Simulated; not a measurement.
# PtRh2Br5I, a composed functional: a self-consistent calculation at fixed positions

Program: an electronic-structure code (development build), plane waves with its own PAW datasets. The cell is a crystal's, with a point defect. It was generated, and needn't be a real material.

## Input

Lengths are in Å, energies in eV and positions fractional. Keys for the starting density, mixing and convergence are left out.

```yaml
crystal:
  lattice:
    - [0.082918, 4.898941, 5.081548]
    - [4.817413, 0.005957, 5.158509]
    - [4.867922, 5.026411, -0.044551]
  atoms:
    - { symbol: Pt, position: [0.972279, 0.030545, 0.987032], spin: 0.0 }
    - { symbol: Rh, position: [0.19967, 0.233397, 0.309055], spin: 1.0 }
    - { symbol: Rh, position: [0.71009, 0.782875, 0.743925], spin: 1.0 }
    - { symbol: Br, position: [0.779797, 0.199195, 0.311361], spin: 0.0 }
    - { symbol: Br, position: [0.20849, 0.773081, 0.248679], spin: 0.0 }
    - { symbol: Br, position: [0.191513, 0.80569, 0.783631], spin: 0.0 }
    - { symbol: Br, position: [0.684008, 0.232025, 0.822661], spin: 0.0 }
    - { symbol: I, position: [0.225242, 0.230659, 0.740566], spin: 0.0 }
    - { symbol: Br, position: [0.772441, 0.775325, 0.22109], spin: 0.0 }
kpoints:
  mp_grid: { grid: [3, 3, 3], shift: [0.5, 0.5, 0.5] }
magnetization:
  spin_polarized: true
scf:
  occupations: { method: fermi_dirac }
hamiltonian:
  pseudopotentials: { kind: paw }
  xc:
    exchange: { pbe: { weight: 1.0, kappa: 1.224, mu: 0.2757 } }
    correlation: pbe
total_charge: 1
basis:
  ecutwfc: 420
```

## Result

- Free energy: -47191.8627 eV per cell, -5243.5403 eV per atom (its zero depends on the PAW datasets)
- Energy extrapolated to zero smearing: -47191.7439 eV per cell
- Valence electrons: 103
- k-points at the start of the run: 14
- Spin: collinear
- Total spin moment of the cell: about 4.9 μB

Electrons near each atom are the smooth valence density's integral over a sphere (radii in Å: Pt 1.40, Rh 1.40, Br 1.40, I 1.40). The spheres may overlap, only waves up to 11 Å⁻¹ are summed, and the values aren't ionic charges. The spin moments are the program's own, from other spheres that don't overlap.

| Atom | Electrons | Spin moment, μB |
|---|---|---|
| Pt 1 | 17.91 | 0.03 |
| Rh 2 | 15.44 | 1.96 |
| Rh 3 | 15.43 | 1.93 |
| Br 4 | 6.08 | 0.11 |
| Br 5 | 6.05 | 0.09 |
| Br 6 | 6.66 | 0.06 |
| Br 7 | 6.21 | 0.05 |
| I 8 | 15.21 | 0.09 |
| Br 9 | 6.15 | 0.07 |

Long-wave Fourier components of the smooth valence density, as its integral over the cell times exp(-iG·r), in electrons:

| h k l | d, Å | Re | Im |
|---|---|---|---|
| 0 0 1 | 5.815 | 11.1 | 10.9 |
| 1 1 1 | 5.751 | 21.2 | -7.03 |
| 0 1 0 | 5.731 | 27.2 | -12.1 |
| 1 0 0 | 5.619 | 21.1 | -5.83 |
| 1 1 0 | 5.141 | -10.8 | -5.03 |
| 1 0 1 | 4.957 | 4.34 | 0.53 |
| 0 1 1 | 4.800 | 5.90 | 7.62 |
| 0 1 -1 | 3.612 | 18.8 | 0.17 |
| 2 1 1 | 3.526 | 20.8 | 2.52 |
| 1 2 1 | 3.521 | 22.3 | -3.11 |
| 1 1 2 | 3.497 | 35.8 | 8.54 |
| 1 0 -1 | 3.496 | 17.2 | 12.1 |
| 1 -1 0 | 3.402 | 35.2 | 9.30 |
| 1 1 -1 | 3.092 | 16.5 | 10.6 |

This state isn't known to be the ground state.
